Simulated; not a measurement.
# TlPbF5, a composed functional: a self-consistent calculation at fixed positions

Program: an electronic-structure code (development build), plane waves with its own PAW datasets. The cell is a crystal's, with a point defect. It was generated, and needn't be a real material.

## Input

Lengths are in Å, energies in eV and positions fractional. Keys for the starting density, mixing and convergence are left out.

```yaml
crystal:
  lattice:
    - [2.737716, 4.709803, 0.019036]
    - [-2.763006, 4.724405, -0.001301]
    - [-2.736551, 1.588741, 4.83816]
  atoms:
    - { symbol: Tl, position: [0.995671, 0.996677, 0.004731] }
    - { symbol: Pb, position: [0.489478, 0.000772, 0.47591] }
    - { symbol: F, position: [0.259655, 0.841357, 0.777943] }
    - { symbol: F, position: [0.609768, 0.139854, 0.773086] }
    - { symbol: F, position: [0.767433, 0.14099, 0.24518] }
    - { symbol: F, position: [0.09508, 0.530616, 0.226804] }
    - { symbol: F, position: [0.378058, 0.866853, 0.246371] }
kpoints:
  mp_grid: { grid: [4, 5, 4], shift: [0.5, 0.0, 0.0] }
magnetization:
  spin_polarized: false
scf:
  occupations: { method: fermi_dirac }
  lower_state_search: "off"
hamiltonian:
  pseudopotentials: { kind: paw }
  xc:
    exchange: { pbe: { weight: 1.0, kappa: 0.906, mu: 0.1452 } }
    correlation: pbesol
basis:
  ecutwfc: 420
```

## Result

- Free energy: -27143.5847 eV per cell, -3877.6550 eV per atom (its zero depends on the PAW datasets)
- Energy extrapolated to zero smearing: -27143.5846 eV per cell
- Valence electrons: 62
- k-points at the start of the run: 40
- Spin: not polarised

Electrons near each atom are the smooth valence density's integral over a sphere (radii in Å: Tl 1.40, Pb 1.40, F 0.96). The spheres may overlap, only waves up to 11 Å⁻¹ are summed, and the values aren't ionic charges.

| Atom | Electrons |
|---|---|
| Tl 1 | 11.60 |
| Pb 2 | 12.10 |
| F 3 | 6.70 |
| F 4 | 6.69 |
| F 5 | 6.72 |
| F 6 | 6.75 |
| F 7 | 6.76 |

Long-wave Fourier components of the smooth valence density, as its integral over the cell times exp(-iG·r), in electrons:

| h k l | d, Å | Re | Im |
|---|---|---|---|
| 0 0 1 | 4.845 | 2.65 | -8.33 |
| 0 1 1 | 4.520 | 0.39 | 4.18 |
| 1 0 0 | 4.518 | -4.75 | -4.30 |
| 1 1 0 | 4.482 | 5.43 | 4.07 |
| 0 1 0 | 3.992 | 27.3 | 1.60 |
| 1 1 1 | 3.964 | 17.1 | 6.72 |
| 1 0 -1 | 3.956 | 17.1 | 5.15 |
| 1 0 1 | 2.896 | 14.1 | -4.93 |
| 0 1 2 | 2.883 | 5.38 | 3.87 |
| 1 1 -1 | 2.873 | 14.9 | -2.74 |
| 1 -1 -1 | 2.750 | 1.03 | -4.61 |
| 1 2 1 | 2.736 | 0.71 | -1.39 |
| 2 1 0 | 2.724 | -0.65 | 6.61 |
| 0 1 -1 | 2.486 | -0.52 | -2.74 |

This state isn't known to be the ground state.
